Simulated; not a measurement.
# Dy2H4, r2SCAN: a self-consistent calculation at fixed positions

Program: an electronic-structure code (development build), plane waves with its own PAW datasets. The cell is a known structure type with other elements put in, at an estimated volume. It was generated, and needn't be a real material.

## Input

Lengths are in Å, energies in eV and positions fractional. Keys for the starting density, mixing and convergence are left out.

```yaml
crystal:
  lattice:
    - [2.540178, 2.540178, 5.080356]
    - [5.080356, 2.540178, 2.540178]
    - [2.540178, 5.080356, 2.540178]
  atoms:
    - { symbol: Dy, position: [0.0, 0.0, 0.0], spin: 5.0 }
    - { symbol: Dy, position: [0.5, 0.5, 0.5], spin: 5.0 }
    - { symbol: H, position: [0.125, 0.125, 0.125] }
    - { symbol: H, position: [0.625, 0.625, 0.625] }
    - { symbol: H, position: [0.375, 0.375, 0.375] }
    - { symbol: H, position: [0.875, 0.875, 0.875] }
kpoints:
  mp_grid: { grid: [6, 6, 6], shift: [0.0, 0.0, 0.0] }
magnetization:
  spin_polarized: true
scf:
  occupations: { method: fermi_dirac, width: 0.0176 }
hamiltonian:
  pseudopotentials: { kind: paw }
  xc: r2scan
basis:
  ecutwfc: 500
```

## Result

- Free energy: -21304.5881 eV per cell, -3550.7647 eV per atom (its zero depends on the PAW datasets)
- Energy extrapolated to zero smearing: -21304.5863 eV per cell
- Valence electrons: 44
- k-points at the start of the run: 112 (the crystal's symmetry wasn't imposed)
- Spin: collinear
- Total spin moment of the cell: about 9.9 μB

Electrons near each atom are the smooth valence density's integral over a sphere (radii in Å: Dy 1.40, H 0.66). The spheres may overlap, only waves up to 11 Å⁻¹ are summed, and the values aren't ionic charges. The spin moments are the program's own, from other spheres that don't overlap.

| Atom | Electrons | Spin moment, μB |
|---|---|---|
| Dy 1 | 17.84 | 4.81 |
| Dy 2 | 17.84 | 4.79 |
| H 3 | 0.73 | -0.01 |
| H 4 | 0.73 | 0.00 |
| H 5 | 0.73 | 0.00 |
| H 6 | 0.73 | -0.01 |

Long-wave Fourier components of the smooth valence density, as its integral over the cell times exp(-iG·r), in electrons:

| h k l | d, Å | Re | Im |
|---|---|---|---|
| 2 2 2 | 2.933 | 24.6 | 0.00 |
| 0 1 1 | 2.933 | 24.6 | 0.00 |
| 1 0 1 | 2.933 | 24.6 | 0.00 |
| 1 1 0 | 2.933 | 24.6 | 0.00 |
| 1 1 2 | 2.540 | 19.3 | 0.00 |
| 1 2 1 | 2.540 | 19.3 | 0.00 |
| 2 1 1 | 2.540 | 19.3 | 0.00 |
| 1 2 2 | 2.331 | -0.03 | 0.00 |
| 2 2 3 | 1.955 | -0.03 | 0.00 |
| 2 3 3 | 1.796 | 16.6 | 0.00 |
| 3 2 3 | 1.796 | 16.5 | 0.00 |
| 3 3 2 | 1.796 | 16.5 | 0.00 |
| 0 1 -1 | 1.796 | 16.5 | 0.00 |
| 1 -1 0 | 1.796 | 16.5 | 0.00 |

This state isn't known to be the ground state. An open f shell has many self-consistent states, and a run often ends in a higher one.
